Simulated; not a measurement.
# V2Rb2Br6, PBE +U: a self-consistent calculation at fixed positions

Program: an electronic-structure code (development build), plane waves with its own PAW datasets. The cell matches entry 1530069 of the Crystallography Open Database, at 1.019 times its volume per atom.

## Input

Lengths are in Å, energies in eV and positions fractional. Keys for the starting density, mixing and convergence are left out.

```yaml
crystal:
  lattice:
    - [7.455524, 0.0, 0.0]
    - [-3.727762, 6.456677, 0.0]
    - [0.0, 0.0, 6.320288]
  atoms:
    - { symbol: V, position: [0.0, 0.0, 0.0] }
    - { symbol: V, position: [0.0, 0.0, 0.5] }
    - { symbol: Rb, position: [0.3333, 0.6667, 0.75] }
    - { symbol: Rb, position: [0.6666, 0.3333, 0.25] }
    - { symbol: Br, position: [0.1666, 0.3332, 0.25] }
    - { symbol: Br, position: [0.8334, 0.1666, 0.75] }
    - { symbol: Br, position: [0.6668, 0.8334, 0.25] }
    - { symbol: Br, position: [0.8334, 0.6668, 0.75] }
    - { symbol: Br, position: [0.1666, 0.8334, 0.25] }
    - { symbol: Br, position: [0.3332, 0.1666, 0.75] }
kpoints:
  mp_grid: { grid: [3, 3, 3], shift: [0.0, 0.0, 0.0] }
magnetization:
  spin_polarized: false
scf:
  occupations: { method: gaussian, width: 0.0778 }
  lower_state_search: "off"
hamiltonian:
  pseudopotentials: { kind: paw }
  xc: pbe
  hubbard:
    projectors: all-electron-ortho-atomic
    sites: [{ species: V, l: d, u_eff: 6.28 }]
basis:
  ecutwfc: 420
```

## Result

- Free energy: -29055.6857 eV per cell, -2905.5686 eV per atom (its zero depends on the PAW datasets)
- Energy extrapolated to zero smearing: -29055.6297 eV per cell
- Valence electrons: 86
- k-points at the start of the run: 8
- Spin: not polarised

Electrons near each atom are the smooth valence density's integral over a sphere (radii in Å: V 1.40, Rb 1.40, Br 1.40). The spheres may overlap, only waves up to 11 Å⁻¹ are summed, and the values aren't ionic charges.

| Atom | Electrons |
|---|---|
| V 1 | 11.80 |
| V 2 | 11.80 |
| Rb 3 | 7.43 |
| Rb 4 | 7.43 |
| Br 5 | 6.13 |
| Br 6 | 6.13 |
| Br 7 | 6.13 |
| Br 8 | 6.13 |
| Br 9 | 6.13 |
| Br 10 | 6.13 |

Eigenvalues of the Hubbard occupation matrices (for one spin):

- V 1 3d: 0.12 0.12 0.52 0.55 0.55
- V 2 3d: 0.12 0.12 0.52 0.55 0.55

Long-wave Fourier components of the smooth valence density, as its integral over the cell times exp(-iG·r), in electrons:

| h k l | d, Å | Re | Im |
|---|---|---|---|
| 0 1 0 | 6.457 | 21.6 | 0.00 |
| 1 0 0 | 6.457 | 21.6 | 0.00 |
| 1 -1 0 | 6.457 | 21.6 | 0.00 |
| 0 1 1 | 4.517 | -2.21 | 0.00 |
| 0 1 -1 | 4.517 | 2.21 | 0.00 |
| 1 0 1 | 4.517 | 2.21 | 0.00 |
| 1 0 -1 | 4.517 | -2.21 | 0.00 |
| 1 -1 1 | 4.517 | -2.21 | 0.00 |
| 1 -1 -1 | 4.517 | 2.21 | 0.00 |
| 1 1 0 | 3.728 | 21.3 | 0.00 |
| 1 -2 0 | 3.728 | 21.3 | 0.00 |
| 2 -1 0 | 3.728 | 21.3 | 0.01 |
| 0 2 0 | 3.228 | 3.08 | 0.00 |
| 2 0 0 | 3.228 | 3.09 | 0.00 |

A later search on this cell and these settings reached a lower state, so the state above isn't the ground state.
